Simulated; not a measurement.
# As2I6Pd, a composed functional: a self-consistent calculation at fixed positions

Program: an electronic-structure code (development build), plane waves with its own PAW datasets. The cell is a known structure type with other elements put in, at an estimated volume. It was generated, and needn't be a real material.

## Input

Lengths are in Å, energies in eV and positions fractional. Keys for the starting density, mixing and convergence are left out.

```yaml
crystal:
  lattice:
    - [0.0, 5.4384627, 5.4384627]
    - [5.4384627, 0.0, 5.4384627]
    - [5.4384627, 5.4384627, 0.0]
  atoms:
    - { symbol: As, position: [0.25, 0.25, 0.25] }
    - { symbol: As, position: [0.75, 0.75, 0.75] }
    - { symbol: I, position: [0.2392, 0.2392, 0.7608] }
    - { symbol: I, position: [0.7608, 0.7608, 0.2392] }
    - { symbol: I, position: [0.7608, 0.2392, 0.2392] }
    - { symbol: I, position: [0.2392, 0.7608, 0.7608] }
    - { symbol: I, position: [0.2392, 0.7608, 0.2392] }
    - { symbol: I, position: [0.7608, 0.2392, 0.7608] }
    - { symbol: Pd, position: [0.0, 0.0, 0.0] }
kpoints:
  mp_grid: { grid: [3, 3, 3], shift: [0.0, 0.0, 0.0] }
magnetization:
  spin_polarized: false
scf:
  occupations: { method: fermi_dirac, width: 0.0573 }
  lower_state_search: "off"
hamiltonian:
  pseudopotentials: { kind: paw }
  xc: { exchange: pbe, correlation: lda }
basis:
  ecutwfc: 420
```

## Result

- Free energy: -62248.1496 eV per cell, -6916.4611 eV per atom (its zero depends on the PAW datasets)
- Energy extrapolated to zero smearing: -62248.0685 eV per cell
- Valence electrons: 150
- k-points at the start of the run: 4
- Spin: not polarised

Electrons near each atom are the smooth valence density's integral over a sphere (radii in Å: As 1.40, I 1.40, Pd 1.40). The spheres may overlap, only waves up to 11 Å⁻¹ are summed, and the values aren't ionic charges.

| Atom | Electrons |
|---|---|
| As 1 | 13.38 |
| As 2 | 13.38 |
| I 3 | 15.07 |
| I 4 | 15.07 |
| I 5 | 15.07 |
| I 6 | 15.07 |
| I 7 | 15.07 |
| I 8 | 15.07 |
| Pd 9 | 17.54 |

Long-wave Fourier components of the smooth valence density, as its integral over the cell times exp(-iG·r), in electrons:

| h k l | d, Å | Re | Im |
|---|---|---|---|
| 0 0 1 | 6.280 | 22.1 | 0.00 |
| 0 1 0 | 6.280 | 22.1 | 0.00 |
| 1 0 0 | 6.280 | 22.1 | 0.00 |
| 1 1 1 | 6.280 | 22.1 | 0.00 |
| 0 1 1 | 5.439 | 18.2 | 0.00 |
| 1 0 1 | 5.439 | 18.2 | 0.00 |
| 1 1 0 | 5.439 | 18.2 | 0.00 |
| 0 1 -1 | 3.846 | 12.3 | 0.00 |
| 1 0 -1 | 3.846 | 12.3 | 0.00 |
| 1 1 2 | 3.846 | 12.3 | 0.00 |
| 1 2 1 | 3.846 | 12.3 | 0.00 |
| 1 -1 0 | 3.846 | 12.3 | 0.00 |
| 2 1 1 | 3.846 | 12.3 | 0.00 |
| 0 1 2 | 3.280 | 11.0 | 0.00 |

This state isn't known to be the ground state.
